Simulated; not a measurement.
# SnNdAu, a composed functional: a self-consistent calculation at fixed positions

Program: an electronic-structure code (development build), plane waves with its own PAW datasets. The cell is a known structure type with other elements put in, then strained and with its atoms displaced. It was generated, and needn't be a real material.

## Input

Lengths are in Å, energies in eV and positions fractional. Keys for the starting density, mixing and convergence are left out.

```yaml
crystal:
  lattice:
    - [0.001018, 3.446065, 3.439123]
    - [3.4563, 0.002257, 3.437884]
    - [3.460094, 3.448621, -0.001537]
  atoms:
    - { symbol: Sn, position: [0.011067, 0.986034, 0.012207] }
    - { symbol: Nd, position: [0.504993, 0.529115, 0.471161] }
    - { symbol: Au, position: [0.213672, 0.2185, 0.274806] }
kpoints:
  mp_grid: { grid: [5, 5, 5], shift: [0.5, 0.5, 0.0] }
magnetization:
  spin_polarized: false
scf:
  occupations: { method: fermi_dirac }
  lower_state_search: "off"
hamiltonian:
  pseudopotentials: { kind: paw }
  xc:
    exchange: { pbe: { weight: 1.0, kappa: 0.811, mu: 0.2016 } }
    correlation: { pbe: { weight: 1.0, beta: 0.0732 } }
basis:
  ecutwfc: 420
```

## Result

- Free energy: -26432.4963 eV per cell, -8810.8321 eV per atom (its zero depends on the PAW datasets)
- Energy extrapolated to zero smearing: -26432.1765 eV per cell
- Valence electrons: 47
- k-points at the start of the run: 63
- Spin: not polarised

Electrons near each atom are the smooth valence density's integral over a sphere (radii in Å: Sn 1.40, Nd 1.40, Au 1.40). The spheres may overlap, only waves up to 11 Å⁻¹ are summed, and the values aren't ionic charges.

| Atom | Electrons |
|---|---|
| Sn 1 | 12.25 |
| Nd 2 | 11.56 |
| Au 3 | 17.97 |

Long-wave Fourier components of the smooth valence density, as its integral over the cell times exp(-iG·r), in electrons:

| h k l | d, Å | Re | Im |
|---|---|---|---|
| 0 0 1 | 3.984 | -0.84 | -16.5 |
| 1 1 1 | 3.982 | -2.55 | 13.5 |
| 1 0 0 | 3.980 | 4.51 | -14.3 |
| 0 1 0 | 3.978 | 4.25 | -11.5 |
| 0 1 1 | 3.458 | 3.70 | -0.46 |
| 1 0 1 | 3.446 | 3.51 | -1.13 |
| 1 1 0 | 3.439 | 4.66 | -6.85 |
| 1 1 2 | 2.443 | 20.7 | 0.91 |
| 1 0 -1 | 2.439 | 20.0 | 2.55 |
| 1 -1 0 | 2.439 | 20.6 | -0.03 |
| 1 2 1 | 2.437 | 19.6 | 3.41 |
| 0 1 -1 | 2.434 | 19.7 | 2.62 |
| 2 1 1 | 2.434 | 19.5 | 3.34 |
| 0 1 2 | 2.085 | 2.83 | 6.36 |

This state isn't known to be the ground state.
